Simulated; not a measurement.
# B8Mo2Th2, a composed functional: a self-consistent calculation at fixed positions

Program: an electronic-structure code (development build), plane waves with its own PAW datasets. The cell is disordered. It was generated, and needn't be a real material.

## Input

Lengths are in Å, energies in eV and positions fractional. Keys for the starting density, mixing and convergence are left out.

```yaml
crystal:
  lattice:
    - [4.846495, -0.209651, -1.267959]
    - [-0.02265, 4.961677, 0.51384]
    - [-0.108581, -0.134069, 5.776618]
  atoms:
    - { symbol: B, position: [0.463654, 0.315814, 0.447542] }
    - { symbol: B, position: [0.233702, 0.423203, 0.169746] }
    - { symbol: Mo, position: [0.723733, 0.689206, 0.544009] }
    - { symbol: Mo, position: [0.654186, 0.304137, 0.83492] }
    - { symbol: B, position: [0.57435, 0.260714, 0.189839] }
    - { symbol: B, position: [0.11821, 0.679927, 0.808113] }
    - { symbol: B, position: [0.326973, 0.607956, 0.621108] }
    - { symbol: B, position: [0.985086, 0.529679, 0.305966] }
    - { symbol: B, position: [0.916912, 0.180844, 0.185913] }
    - { symbol: B, position: [0.306048, 0.88541, 0.407191] }
    - { symbol: Th, position: [0.080185, 0.162842, 0.630702] }
    - { symbol: Th, position: [0.595649, 0.783673, 0.041578] }
kpoints:
  mp_grid: { grid: [4, 4, 3], shift: [0.0, 0.5, 0.0] }
magnetization:
  spin_polarized: false
scf:
  occupations: { method: fermi_dirac, width: 0.1125 }
  lower_state_search: "off"
hamiltonian:
  pseudopotentials: { kind: paw }
  xc:
    exchange: { pbe: { weight: 1.0, kappa: 0.826, mu: 0.2333 } }
    correlation: pbesol
basis:
  ecutwfc: 420
```

## Result

- Free energy: -37752.0442 eV per cell, -3146.0037 eV per atom (its zero depends on the PAW datasets)
- Energy extrapolated to zero smearing: -37751.9016 eV per cell
- Valence electrons: 76
- k-points at the start of the run: 24
- Spin: not polarised

Electrons near each atom are the smooth valence density's integral over a sphere (radii in Å: B 1.15, Mo 1.40, Th 1.40). The spheres may overlap, only waves up to 11 Å⁻¹ are summed, and the values aren't ionic charges.

| Atom | Electrons |
|---|---|
| B 1 | 3.30 |
| B 2 | 3.00 |
| Mo 3 | 13.33 |
| Mo 4 | 13.41 |
| B 5 | 3.16 |
| B 6 | 3.05 |
| B 7 | 3.37 |
| B 8 | 3.06 |
| B 9 | 3.20 |
| B 10 | 2.77 |
| Th 11 | 9.11 |
| Th 12 | 9.05 |

Long-wave Fourier components of the smooth valence density, as its integral over the cell times exp(-iG·r), in electrons:

| h k l | d, Å | Re | Im |
|---|---|---|---|
| 0 0 1 | 5.554 | -5.83 | 10.3 |
| 0 1 0 | 4.965 | -7.53 | -1.27 |
| 1 0 0 | 4.821 | -7.54 | 14.5 |
| 1 0 -1 | 4.241 | -2.46 | 3.05 |
| 0 1 1 | 3.823 | 5.83 | -7.29 |
| 0 1 -1 | 3.591 | -2.82 | -4.04 |
| 1 -1 0 | 3.554 | 5.83 | -1.78 |
| 1 -1 -1 | 3.387 | -17.2 | 1.44 |
| 1 1 0 | 3.372 | 0.37 | -6.16 |
| 1 0 1 | 3.239 | -9.71 | 0.61 |
| 1 1 -1 | 3.084 | 5.80 | -1.17 |
| 0 0 2 | 2.777 | 2.50 | -3.01 |
| 1 0 -2 | 2.742 | -2.63 | 8.00 |
| 1 1 1 | 2.715 | 7.29 | 10.9 |

This state isn't known to be the ground state.
